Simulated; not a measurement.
# H2Hf, PBE: a self-consistent calculation at fixed positions

Program: an electronic-structure code (development build), plane waves with its own PAW datasets. The cell is disordered. It was generated, and needn't be a real material.

## Input

Lengths are in Å, energies in eV and positions fractional. Keys for the starting density, mixing and convergence are left out.

```yaml
crystal:
  lattice:
    - [3.096189, 1.003076, 0.134987]
    - [-0.078586, 2.680932, -0.69752]
    - [0.195897, 0.028378, 3.367413]
  atoms:
    - { symbol: H, position: [0.134878, 0.942626, 0.663548] }
    - { symbol: H, position: [0.648443, 0.106224, 0.71267] }
    - { symbol: Hf, position: [0.861394, 0.656986, 0.101949] }
kpoints:
  mp_grid: { grid: [6, 7, 6], shift: [0.5, 0.0, 0.5] }
magnetization:
  spin_polarized: false
scf:
  occupations: { method: fermi_dirac }
  lower_state_search: "off"
hamiltonian:
  pseudopotentials: { kind: paw }
  xc: pbe
basis:
  ecutwfc: 420
```

## Result

- Free energy: -15752.5229 eV per cell, -5250.8410 eV per atom (its zero depends on the PAW datasets)
- Energy extrapolated to zero smearing: -15752.5084 eV per cell
- Valence electrons: 28
- k-points at the start of the run: 126
- Spin: not polarised

Electrons near each atom are the smooth valence density's integral over a sphere (radii in Å: H 0.66, Hf 1.40). The spheres may overlap, only waves up to 11 Å⁻¹ are summed, and the values aren't ionic charges.

| Atom | Electrons |
|---|---|
| H 1 | 0.65 |
| H 2 | 0.68 |
| Hf 3 | 24.17 |

Long-wave Fourier components of the smooth valence density, as its integral over the cell times exp(-iG·r), in electrons:

| h k l | d, Å | Re | Im |
|---|---|---|---|
| 0 0 1 | 3.221 | 14.1 | -9.59 |
| 1 0 0 | 3.097 | 11.5 | 13.6 |
| 0 1 0 | 2.567 | -7.48 | 12.7 |
| 1 0 1 | 2.456 | 14.4 | 3.53 |
| 0 1 -1 | 2.357 | -13.9 | 3.99 |
| 1 1 0 | 2.346 | -13.6 | 1.94 |
| 1 0 -1 | 2.060 | 0.76 | 12.7 |
| 1 1 -1 | 2.021 | -10.5 | -6.52 |
| 1 1 1 | 1.792 | -7.99 | 7.48 |
| 0 1 1 | 1.778 | 0.49 | 10.9 |
| 1 -1 1 | 1.758 | -3.37 | -9.68 |
| 1 -1 0 | 1.740 | 2.69 | -9.95 |
| 0 0 2 | 1.610 | 2.20 | -9.01 |
| 0 1 -2 | 1.579 | -8.57 | -2.14 |

This state isn't known to be the ground state.
